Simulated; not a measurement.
# Sb2Na2Ti2O, PBE: a self-consistent calculation at fixed positions

Program: an electronic-structure code (development build), plane waves with its own PAW datasets. The cell is strained, with displaced atoms. It was generated, and needn't be a real material.

## Input

Lengths are in Å, energies in eV and positions fractional. Keys for the starting density, mixing and convergence are left out.

```yaml
crystal:
  lattice:
    - [0.000234, 4.180128, -0.000341]
    - [4.179993, 0.000234, 0.000571]
    - [2.088976, 2.090861, -8.330739]
  atoms:
    - { symbol: Sb, position: [0.111089, 0.156881, 0.747602] }
    - { symbol: Sb, position: [0.839108, 0.880617, 0.24285] }
    - { symbol: Na, position: [0.327145, 0.306587, 0.372246] }
    - { symbol: Na, position: [0.695334, 0.699468, 0.623333] }
    - { symbol: Ti, position: [0.473372, 0.014694, 0.997407] }
    - { symbol: Ti, position: [0.959318, 0.517847, 0.02228] }
    - { symbol: O, position: [0.495863, 0.532314, 0.988877] }
kpoints:
  mp_grid: { grid: [5, 5, 2], shift: [0.0, 0.0, 0.5] }
magnetization:
  spin_polarized: true
scf:
  occupations: { method: fermi_dirac }
hamiltonian:
  pseudopotentials: { kind: paw }
  xc: pbe
basis:
  ecutwfc: 420
```

## Result

- Free energy: -21513.3703 eV per cell, -3073.3386 eV per atom (its zero depends on the PAW datasets)
- Energy extrapolated to zero smearing: -21513.2969 eV per cell
- Valence electrons: 78
- k-points at the start of the run: 25
- Spin: collinear, with every site's spin moment under 0.01 μB

Electrons near each atom are the smooth valence density's integral over a sphere (radii in Å: Sb 1.40, Na 1.40, Ti 1.40, O 0.95). The spheres may overlap, only waves up to 11 Å⁻¹ are summed, and the values aren't ionic charges.

| Atom | Electrons |
|---|---|
| Sb 1 | 13.20 |
| Sb 2 | 13.31 |
| Na 3 | 8.31 |
| Na 4 | 8.31 |
| Ti 5 | 10.98 |
| Ti 6 | 11.00 |
| O 7 | 5.69 |

Long-wave Fourier components of the smooth valence density, as its integral over the cell times exp(-iG·r), in electrons:

| h k l | d, Å | Re | Im |
|---|---|---|---|
| 0 0 1 | 8.331 | 16.3 | -1.09 |
| 0 0 2 | 4.165 | 0.21 | -2.83 |
| 1 0 1 | 4.055 | 6.22 | 2.34 |
| 0 1 0 | 4.055 | 4.34 | -0.36 |
| 1 0 0 | 4.054 | 3.13 | 3.35 |
| 0 1 1 | 4.054 | 5.76 | 0.75 |
| 0 1 -1 | 3.340 | -6.51 | 1.98 |
| 1 0 2 | 3.340 | -3.75 | -5.76 |
| 1 0 -1 | 3.340 | -6.65 | -0.82 |
| 0 1 2 | 3.339 | -3.05 | 3.66 |
| 1 1 1 | 2.956 | 20.6 | -0.96 |
| 1 -1 0 | 2.956 | 20.8 | 0.66 |
| 1 1 0 | 2.786 | -21.3 | -1.49 |
| 1 -1 1 | 2.786 | -18.9 | -1.82 |

This state isn't known to be the ground state.
